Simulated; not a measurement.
# In2Fe2O6, PBE: a self-consistent calculation at fixed positions

Program: an electronic-structure code (development build), plane waves with its own PAW datasets. The cell matches entry 2009424 of the Crystallography Open Database, at 1.004 times its volume per atom.

## Input

Lengths are in Å, energies in eV and positions fractional. Keys for the starting density, mixing and convergence are left out.

```yaml
crystal:
  lattice:
    - [3.331239, 0.0, 0.0]
    - [-1.66562, 2.884941, 0.0]
    - [0.0, 0.0, 12.190513]
  atoms:
    - { symbol: In, position: [0.0, 0.0, 0.0] }
    - { symbol: In, position: [0.0, 0.0, 0.5] }
    - { symbol: Fe, position: [0.66667, 0.33333, 0.25] }
    - { symbol: Fe, position: [0.33333, 0.66667, 0.75] }
    - { symbol: O, position: [0.66667, 0.33333, 0.085] }
    - { symbol: O, position: [0.33333, 0.66667, 0.585] }
    - { symbol: O, position: [0.66667, 0.33333, 0.415] }
    - { symbol: O, position: [0.33333, 0.66667, 0.915] }
    - { symbol: O, position: [0.0, 0.0, 0.25] }
    - { symbol: O, position: [0.0, 0.0, 0.75] }
kpoints:
  mp_grid: { grid: [6, 6, 2], shift: [0.0, 0.0, 0.5] }
magnetization:
  spin_polarized: false
scf:
  occupations: { method: fermi_dirac }
  lower_state_search: "off"
hamiltonian:
  pseudopotentials: { kind: paw }
  xc: pbe
basis:
  ecutwfc: 420
```

## Result

- Free energy: -23558.3343 eV per cell, -2355.8334 eV per atom (its zero depends on the PAW datasets)
- Energy extrapolated to zero smearing: -23558.1392 eV per cell
- Valence electrons: 94
- k-points at the start of the run: 7
- Spin: not polarised

Electrons near each atom are the smooth valence density's integral over a sphere (radii in Å: In 1.40, Fe 1.40, O 0.95). The spheres may overlap, only waves up to 11 Å⁻¹ are summed, and the values aren't ionic charges.

| Atom | Electrons |
|---|---|
| In 1 | 11.65 |
| In 2 | 11.65 |
| Fe 3 | 16.18 |
| Fe 4 | 16.18 |
| O 5 | 5.69 |
| O 6 | 5.69 |
| O 7 | 5.69 |
| O 8 | 5.69 |
| O 9 | 5.63 |
| O 10 | 5.63 |

Long-wave Fourier components of the smooth valence density, as its integral over the cell times exp(-iG·r), in electrons:

| h k l | d, Å | Re | Im |
|---|---|---|---|
| 0 0 2 | 6.095 | -7.15 | 0.00 |
| 0 0 4 | 3.048 | 37.2 | 0.00 |
| 1 0 0 | 2.885 | 3.41 | 0.00 |
| 1 -1 0 | 2.885 | 3.41 | 0.00 |
| 0 1 0 | 2.885 | 3.41 | 0.00 |
| 0 1 1 | 2.807 | -26.5 | 0.00 |
| 0 1 -1 | 2.807 | 26.5 | 0.00 |
| 1 0 1 | 2.807 | 26.5 | 0.00 |
| 1 0 -1 | 2.807 | -26.5 | 0.00 |
| 1 -1 1 | 2.807 | -26.5 | 0.00 |
| 1 -1 -1 | 2.807 | 26.5 | 0.00 |
| 0 1 2 | 2.608 | 11.7 | 0.00 |
| 0 1 -2 | 2.608 | 11.7 | 0.00 |
| 1 0 2 | 2.608 | 11.7 | 0.00 |

This state isn't known to be the ground state.
